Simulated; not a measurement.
# La2O6Mn2, PBE: a self-consistent calculation at fixed positions

Program: an electronic-structure code (development build), plane waves with its own PAW datasets. The cell matches entry 1521791 of the Crystallography Open Database, at 1.043 times its volume per atom.

## Input

Lengths are in Å, energies in eV and positions fractional. Keys for the starting density, mixing and convergence are left out.

```yaml
crystal:
  lattice:
    - [2.804243, 1.619028, 4.516732]
    - [-2.804243, 1.619028, 4.516732]
    - [0.0, -3.238056, 4.516732]
  atoms:
    - { symbol: La, position: [0.25, 0.25, 0.25] }
    - { symbol: La, position: [0.75, 0.75, 0.75] }
    - { symbol: O, position: [0.7052, 0.7948, 0.25] }
    - { symbol: O, position: [0.25, 0.7052, 0.7948] }
    - { symbol: O, position: [0.7948, 0.25, 0.7052] }
    - { symbol: O, position: [0.2948, 0.2052, 0.75] }
    - { symbol: O, position: [0.75, 0.2948, 0.2052] }
    - { symbol: O, position: [0.2052, 0.75, 0.2948] }
    - { symbol: Mn, position: [0.0, 0.0, 0.0] }
    - { symbol: Mn, position: [0.5, 0.5, 0.5] }
kpoints:
  mp_grid: { grid: [4, 4, 4], shift: [0.0, 0.0, 0.0] }
magnetization:
  spin_polarized: false
scf:
  occupations: { method: fermi_dirac }
  lower_state_search: "off"
hamiltonian:
  pseudopotentials: { kind: paw }
  xc: pbe
basis:
  ecutwfc: 420
```

## Result

- Free energy: -23711.3600 eV per cell, -2371.1360 eV per atom (its zero depends on the PAW datasets)
- Energy extrapolated to zero smearing: -23711.1415 eV per cell
- Valence electrons: 88
- k-points at the start of the run: 13
- Spin: not polarised

Electrons near each atom are the smooth valence density's integral over a sphere (radii in Å: La 1.40, O 0.95, Mn 1.40). The spheres may overlap, only waves up to 11 Å⁻¹ are summed, and the values aren't ionic charges.

| Atom | Electrons |
|---|---|
| La 1 | 8.10 |
| La 2 | 8.10 |
| O 3 | 5.66 |
| O 4 | 5.66 |
| O 5 | 5.66 |
| O 6 | 5.66 |
| O 7 | 5.66 |
| O 8 | 5.66 |
| Mn 9 | 15.24 |
| Mn 10 | 15.24 |

Long-wave Fourier components of the smooth valence density, as its integral over the cell times exp(-iG·r), in electrons:

| h k l | d, Å | Re | Im |
|---|---|---|---|
| 1 0 1 | 3.947 | 21.4 | 0.00 |
| 0 1 1 | 3.947 | 21.4 | 0.00 |
| 1 1 0 | 3.947 | 21.4 | 0.00 |
| 0 1 -1 | 2.804 | 17.6 | 0.00 |
| 1 0 -1 | 2.804 | 17.6 | 0.00 |
| 1 -1 0 | 2.804 | 17.6 | 0.00 |
| 1 1 2 | 2.779 | 18.8 | 0.00 |
| 2 1 1 | 2.779 | 18.8 | 0.00 |
| 1 2 1 | 2.779 | 18.8 | 0.00 |
| 2 0 1 | 2.382 | -8.17 | 0.00 |
| 1 0 2 | 2.382 | 8.17 | 0.00 |
| 0 1 2 | 2.382 | -8.17 | 0.00 |
| 2 1 0 | 2.382 | 8.17 | 0.00 |
| 0 2 1 | 2.382 | 8.17 | 0.00 |

This state isn't known to be the ground state.
